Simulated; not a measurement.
# Cl10Li2Dy4, r2SCAN: a self-consistent calculation at fixed positions

Program: an electronic-structure code (development build), plane waves with its own PAW datasets. The cell is a known structure type with other elements put in, at an estimated volume. It was generated, and needn't be a real material.

## Input

Lengths are in Å, energies in eV and positions fractional. Keys for the starting density, mixing and convergence are left out.

```yaml
crystal:
  lattice:
    - [0.0, 6.609791, 0.0]
    - [7.805785, -3.304896, 0.0]
    - [0.718831, 0.0, -7.265888]
  atoms:
    - { symbol: Cl, position: [0.0706, 0.0, 0.75] }
    - { symbol: Cl, position: [0.9294, 0.0, 0.25] }
    - { symbol: Li, position: [0.5, 0.5, 0.0] }
    - { symbol: Li, position: [0.0, 0.5, 0.5] }
    - { symbol: Cl, position: [0.53083, 0.81786, 0.9273] }
    - { symbol: Cl, position: [0.71297, 0.18214, 0.5727] }
    - { symbol: Cl, position: [0.46917, 0.18214, 0.0727] }
    - { symbol: Cl, position: [0.28703, 0.81786, 0.4273] }
    - { symbol: Dy, position: [0.67104, 0.79178, 0.57075] }
    - { symbol: Dy, position: [0.87926, 0.20822, 0.92925] }
    - { symbol: Dy, position: [0.32896, 0.20822, 0.42925] }
    - { symbol: Dy, position: [0.12074, 0.79178, 0.07075] }
    - { symbol: Cl, position: [0.2912, 0.4398, 0.6841] }
    - { symbol: Cl, position: [0.8514, 0.5602, 0.8159] }
    - { symbol: Cl, position: [0.7088, 0.5602, 0.3159] }
    - { symbol: Cl, position: [0.1486, 0.4398, 0.1841] }
kpoints:
  mp_grid: { grid: [3, 3, 3], shift: [0.0, 0.5, 0.5] }
magnetization:
  spin_polarized: false
scf:
  occupations: { method: cold, width: 0.0497 }
hamiltonian:
  pseudopotentials: { kind: paw }
  xc: r2scan
basis:
  ecutwfc: 500
```

## Result

- Free energy: -53737.0826 eV per cell, -3358.5677 eV per atom (its zero depends on the PAW datasets)
- Energy extrapolated to zero smearing: -53737.0526 eV per cell
- Valence electrons: 156
- k-points at the start of the run: 10
- Spin: not polarised

Electrons near each atom are the smooth valence density's integral over a sphere (radii in Å: Cl 1.28, Li 1.40, Dy 1.40). The spheres may overlap, only waves up to 11 Å⁻¹ are summed, and the values aren't ionic charges.

| Atom | Electrons |
|---|---|
| Cl 1 | 6.29 |
| Cl 2 | 6.29 |
| Li 3 | 2.58 |
| Li 4 | 2.58 |
| Cl 5 | 6.27 |
| Cl 6 | 6.27 |
| Cl 7 | 6.27 |
| Cl 8 | 6.27 |
| Dy 9 | 17.84 |
| Dy 10 | 17.84 |
| Dy 11 | 17.84 |
| Dy 12 | 17.84 |
| Cl 13 | 6.27 |
| Cl 14 | 6.27 |
| Cl 15 | 6.27 |
| Cl 16 | 6.27 |

Long-wave Fourier components of the smooth valence density, as its integral over the cell times exp(-iG·r), in electrons:

| h k l | d, Å | Re | Im |
|---|---|---|---|
| 0 1 0 | 7.768 | 13.3 | 0.00 |
| 1 -1 0 | 6.082 | 8.95 | 0.00 |
| 1 0 0 | 6.082 | 8.95 | 0.00 |
| 1 -1 -1 | 4.755 | -5.84 | 0.00 |
| 1 0 1 | 4.755 | 5.84 | 0.00 |
| 1 0 -1 | 4.578 | 47.2 | 0.00 |
| 1 -1 1 | 4.578 | -47.2 | 0.00 |
| 1 1 0 | 4.076 | -2.14 | 0.00 |
| 1 -2 0 | 4.076 | -2.14 | 0.00 |
| 0 2 0 | 3.884 | -36.5 | 0.00 |
| 1 1 1 | 3.679 | 47.9 | 0.00 |
| 1 -2 -1 | 3.679 | -47.9 | 0.00 |
| 0 0 2 | 3.633 | 29.9 | 0.00 |
| 1 1 -1 | 3.443 | 27.1 | 0.00 |

This state isn't known to be the ground state.
